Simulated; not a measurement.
# ZnSc2Ag3Sn3, r2SCAN: a self-consistent calculation at fixed positions

Program: an electronic-structure code (development build), plane waves with its own PAW datasets. The cell is a crystal's, with a point defect. It was generated, and needn't be a real material.

## Input

Lengths are in Å, energies in eV and positions fractional. Keys for the starting density, mixing and convergence are left out.

```yaml
crystal:
  lattice:
    - [3.568373, 5.88998, 0.005672]
    - [-3.533417, 5.869798, 0.012292]
    - [-0.004056, 0.006354, 4.249824]
  atoms:
    - { symbol: Zn, position: [0.552554, 0.441384, 0.473817] }
    - { symbol: Sc, position: [0.446739, 0.996544, 0.475276] }
    - { symbol: Sc, position: [0.016587, 0.556036, 0.496856] }
    - { symbol: Ag, position: [0.253471, 0.758141, 0.012889] }
    - { symbol: Ag, position: [0.745439, 0.988842, 0.01066] }
    - { symbol: Ag, position: [0.988361, 0.249585, 0.007543] }
    - { symbol: Sn, position: [0.655788, 0.681288, 0.981636] }
    - { symbol: Sn, position: [0.347339, 0.333514, 0.958832] }
    - { symbol: Sn, position: [0.00729, 0.004022, 0.472375] }
kpoints:
  mp_grid: { grid: [3, 3, 4], shift: [0.0, 0.0, 0.0] }
magnetization:
  spin_polarized: false
scf:
  occupations: { method: cold, width: 0.2458 }
  lower_state_search: "off"
hamiltonian:
  pseudopotentials: { kind: paw }
  xc: r2scan
basis:
  ecutwfc: 500
```

## Result

- Free energy: -48535.8590 eV per cell, -5392.8732 eV per atom (its zero depends on the PAW datasets)
- Energy extrapolated to zero smearing: -48535.8685 eV per cell
- Valence electrons: 133
- k-points at the start of the run: 19
- Spin: not polarised

Electrons near each atom are the smooth valence density's integral over a sphere (radii in Å: Zn 1.40, Sc 1.40, Ag 1.40, Sn 1.40). The spheres may overlap, only waves up to 11 Å⁻¹ are summed, and the values aren't ionic charges.

| Atom | Electrons |
|---|---|
| Zn 1 | 11.04 |
| Sc 2 | 9.51 |
| Sc 3 | 9.43 |
| Ag 4 | 18.31 |
| Ag 5 | 18.37 |
| Ag 6 | 18.27 |
| Sn 7 | 12.61 |
| Sn 8 | 12.52 |
| Sn 9 | 12.51 |

Long-wave Fourier components of the smooth valence density, as its integral over the cell times exp(-iG·r), in electrons:

| h k l | d, Å | Re | Im |
|---|---|---|---|
| 1 0 0 | 6.095 | 4.77 | 0.30 |
| 0 1 0 | 6.064 | 9.36 | 0.91 |
| 1 1 0 | 5.880 | 10.9 | -0.24 |
| 0 0 1 | 4.250 | 30.4 | -3.94 |
| 1 -1 0 | 3.551 | 6.70 | 18.4 |
| 1 0 -1 | 3.486 | 0.98 | 3.68 |
| 1 0 1 | 3.486 | 2.88 | 0.02 |
| 0 1 1 | 3.485 | 6.33 | -1.40 |
| 0 1 -1 | 3.475 | 4.10 | 6.20 |
| 1 1 1 | 3.449 | -1.60 | -5.71 |
| 2 1 0 | 3.440 | 5.04 | -20.7 |
| 1 1 -1 | 3.439 | 1.24 | 3.35 |
| 1 2 0 | 3.423 | 2.83 | 12.3 |
| 2 0 0 | 3.047 | 7.26 | -1.57 |

This state isn't known to be the ground state.
